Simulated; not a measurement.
# K2Zn2As2, a composed functional: a self-consistent calculation at fixed positions

Program: an electronic-structure code (development build), plane waves with its own PAW datasets. The cell is a slab in vacuum. It was generated, and needn't be a real material.

## Input

Lengths are in Å, energies in eV and positions fractional. Keys for the starting density, mixing and convergence are left out.

```yaml
crystal:
  lattice:
    - [4.254842, 0.0, 0.0]
    - [-0.21995, 10.191616, 0.0]
    - [0.0, 0.0, 19.59179634]
  atoms:
    - { symbol: K, position: [0.603832, 0.981841, 0.56614494] }
    - { symbol: K, position: [0.614216, 0.523436, 0.56385003] }
    - { symbol: Zn, position: [0.072984, 0.239813, 0.50170519] }
    - { symbol: Zn, position: [0.575176, 0.726563, 0.43385506] }
    - { symbol: As, position: [0.080284, 0.740088, 0.50799783] }
    - { symbol: As, position: [0.565447, 0.23966, 0.44264549] }
kpoints:
  mp_grid: { grid: [4, 2, 1], shift: [0.0, 0.0, 0.0] }
magnetization:
  spin_polarized: false
scf:
  occupations: { method: methfessel_paxton, width: 0.0115 }
  lower_state_search: "off"
hamiltonian:
  pseudopotentials: { kind: paw }
  xc: { exchange: slater, correlation: lyp }
efield:
  axis: 3
  dipole_correction: true
  amplitude: 0.176
basis:
  ecutwfc: 420
```

## Result

- Free energy: -18851.2441 eV per cell, -3141.8740 eV per atom (its zero depends on the PAW datasets)
- Energy extrapolated to zero smearing: -18851.2439 eV per cell
- Valence electrons: 72
- k-points at the start of the run: 6
- Spin: not polarised

Electrons near each atom are the smooth valence density's integral over a sphere (radii in Å: K 1.40, Zn 1.40, As 1.40). The spheres may overlap, only waves up to 11 Å⁻¹ are summed, and the values aren't ionic charges.

| Atom | Electrons |
|---|---|
| K 1 | 7.80 |
| K 2 | 7.83 |
| Zn 3 | 11.18 |
| Zn 4 | 10.95 |
| As 5 | 13.92 |
| As 6 | 13.86 |

Long-wave Fourier components of the smooth valence density, as its integral over the cell times exp(-iG·r), in electrons:

| h k l | d, Å | Re | Im |
|---|---|---|---|
| 0 0 1 | 19.592 | -67.7 | -2.37 |
| 0 1 0 | 10.192 | -0.88 | 2.03 |
| 0 0 2 | 9.796 | 56.1 | 4.36 |
| 0 1 1 | 9.041 | -1.17 | -1.38 |
| 0 1 -1 | 9.041 | 2.85 | -2.20 |
| 0 1 2 | 7.062 | 3.07 | 0.47 |
| 0 1 -2 | 7.062 | -4.50 | 1.83 |
| 0 0 3 | 6.531 | -40.0 | -5.62 |
| 0 1 3 | 5.499 | -4.64 | 0.41 |
| 0 1 -3 | 5.499 | 5.67 | -1.04 |
| 0 2 0 | 5.096 | -32.3 | -8.03 |
| 0 2 1 | 4.932 | 29.9 | 20.3 |
| 0 2 -1 | 4.932 | 33.0 | -5.15 |
| 0 0 4 | 4.898 | 23.0 | 5.93 |

This state isn't known to be the ground state.
